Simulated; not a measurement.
# Pd3Tl3Y3, PBE: a self-consistent calculation at fixed positions

Program: an electronic-structure code (development build), plane waves with its own PAW datasets. The cell is strained, with displaced atoms. It was generated, and needn't be a real material.

## Input

Lengths are in Å, energies in eV and positions fractional. Keys for the starting density, mixing and convergence are left out.

```yaml
crystal:
  lattice:
    - [3.852292, 6.872721, -0.207088]
    - [-3.643108, 6.751948, -0.157117]
    - [-0.024192, -0.101799, 3.781965]
  atoms:
    - { symbol: Pd, position: [0.994216, 0.018769, 0.503018] }
    - { symbol: Tl, position: [0.245387, 0.749819, 0.019721] }
    - { symbol: Tl, position: [0.747792, 0.997667, 0.985173] }
    - { symbol: Tl, position: [0.010987, 0.244957, 0.98925] }
    - { symbol: Pd, position: [0.338262, 0.325351, 0.978579] }
    - { symbol: Pd, position: [0.657633, 0.669986, 0.998965] }
    - { symbol: "Y", position: [0.586688, 0.418879, 0.511451] }
    - { symbol: "Y", position: [0.403948, 0.001858, 0.489405] }
    - { symbol: "Y", position: [0.998227, 0.592257, 0.518013] }
kpoints:
  mp_grid: { grid: [3, 3, 5], shift: [0.0, 0.5, 0.5] }
magnetization:
  spin_polarized: false
scf:
  occupations: { method: fermi_dirac }
  lower_state_search: "off"
hamiltonian:
  pseudopotentials: { kind: paw }
  xc: pbe
basis:
  ecutwfc: 420
```

## Result

- Free energy: -66802.3916 eV per cell, -7422.4880 eV per atom (its zero depends on the PAW datasets)
- Energy extrapolated to zero smearing: -66802.3090 eV per cell
- Valence electrons: 126
- k-points at the start of the run: 23
- Spin: not polarised

Electrons near each atom are the smooth valence density's integral over a sphere (radii in Å: Pd 1.40, Tl 1.40, Y 1.40). The spheres may overlap, only waves up to 11 Å⁻¹ are summed, and the values aren't ionic charges.

| Atom | Electrons |
|---|---|
| Pd 1 | 17.55 |
| Tl 2 | 11.50 |
| Tl 3 | 11.48 |
| Tl 4 | 11.55 |
| Pd 5 | 17.36 |
| Pd 6 | 17.36 |
| Y 7 | 8.87 |
| Y 8 | 8.90 |
| Y 9 | 8.85 |

Long-wave Fourier components of the smooth valence density, as its integral over the cell times exp(-iG·r), in electrons:

| h k l | d, Å | Re | Im |
|---|---|---|---|
| 1 1 0 | 6.803 | 4.53 | -1.95 |
| 1 0 0 | 6.650 | 3.92 | -0.75 |
| 0 1 0 | 6.479 | 5.96 | -1.54 |
| 2 1 0 | 3.934 | 23.4 | -3.75 |
| 1 2 0 | 3.828 | 22.7 | 3.02 |
| 0 0 1 | 3.778 | 19.3 | 3.29 |
| 1 -1 0 | 3.746 | 25.2 | 5.68 |
| 2 2 0 | 3.401 | 2.35 | -2.50 |
| 1 1 -1 | 3.380 | -11.9 | 2.67 |
| 1 0 -1 | 3.337 | -13.6 | -1.21 |
| 2 0 0 | 3.325 | 4.77 | -0.64 |
| 0 1 -1 | 3.285 | -15.0 | 2.35 |
| 0 1 1 | 3.242 | -9.50 | 0.10 |
| 0 2 0 | 3.239 | 1.56 | -4.08 |

This state isn't known to be the ground state.
